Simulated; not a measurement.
# Si2Rh4Ce2, r2SCAN: a self-consistent calculation at fixed positions

Program: an electronic-structure code (development build), plane waves with its own PAW datasets. The cell is strained, with displaced atoms. It was generated, and needn't be a real material.

## Input

Lengths are in Å, energies in eV and positions fractional. Keys for the starting density, mixing and convergence are left out.

```yaml
crystal:
  lattice:
    - [3.969735, 0.009511, 0.008578]
    - [1.964003, -8.543962, -0.134907]
    - [-0.008634, -0.063867, -3.965864]
  atoms:
    - { symbol: Si, position: [0.32423, 0.363219, 0.720312] }
    - { symbol: Si, position: [0.694579, 0.639298, 0.236565] }
    - { symbol: Rh, position: [0.719193, 0.501416, 0.7566] }
    - { symbol: Rh, position: [0.231143, 0.499972, 0.233522] }
    - { symbol: Ce, position: [0.113608, 0.791692, 0.7477] }
    - { symbol: Ce, position: [0.895066, 0.197254, 0.23017] }
    - { symbol: Rh, position: [0.460103, 0.093045, 0.765909] }
    - { symbol: Rh, position: [0.55754, 0.897223, 0.249741] }
kpoints:
  mp_grid: { grid: [5, 2, 5], shift: [0.0, 0.5, 0.5] }
magnetization:
  spin_polarized: false
scf:
  occupations: { method: fermi_dirac }
  lower_state_search: standard
hamiltonian:
  pseudopotentials: { kind: paw }
  xc: r2scan
basis:
  ecutwfc: 500
```

## Result

- Free energy: -40126.1032 eV per cell, -5015.7629 eV per atom (its zero depends on the PAW datasets)
- Energy extrapolated to zero smearing: -40125.9443 eV per cell
- Valence electrons: 100
- k-points at the start of the run: 25
- Spin: not polarised

Electrons near each atom are the smooth valence density's integral over a sphere (radii in Å: Si 1.40, Rh 1.40, Ce 1.40). The spheres may overlap, only waves up to 11 Å⁻¹ are summed, and the values aren't ionic charges.

| Atom | Electrons |
|---|---|
| Si 1 | 4.42 |
| Si 2 | 4.53 |
| Rh 3 | 16.88 |
| Rh 4 | 16.89 |
| Ce 5 | 9.40 |
| Ce 6 | 9.38 |
| Rh 7 | 16.59 |
| Rh 8 | 16.66 |

Long-wave Fourier components of the smooth valence density, as its integral over the cell times exp(-iG·r), in electrons:

| h k l | d, Å | Re | Im |
|---|---|---|---|
| 0 1 0 | 8.545 | -4.20 | 1.19 |
| 0 2 0 | 4.273 | 23.0 | -0.51 |
| 0 0 1 | 3.964 | 3.74 | 0.02 |
| 1 0 0 | 3.871 | -16.9 | 1.03 |
| 1 1 0 | 3.863 | -14.5 | 0.93 |
| 0 1 1 | 3.641 | 4.85 | -1.17 |
| 0 1 -1 | 3.553 | -5.69 | -1.05 |
| 1 -1 0 | 3.264 | -14.2 | 1.46 |
| 1 2 0 | 3.250 | -14.7 | -0.50 |
| 0 2 1 | 2.954 | 14.8 | -0.71 |
| 0 2 -1 | 2.860 | -11.6 | -2.47 |
| 0 3 0 | 2.848 | -30.9 | -0.97 |
| 1 0 -1 | 2.785 | 6.64 | 3.37 |
| 1 1 1 | 2.771 | 7.20 | 3.78 |

This state isn't known to be the ground state.
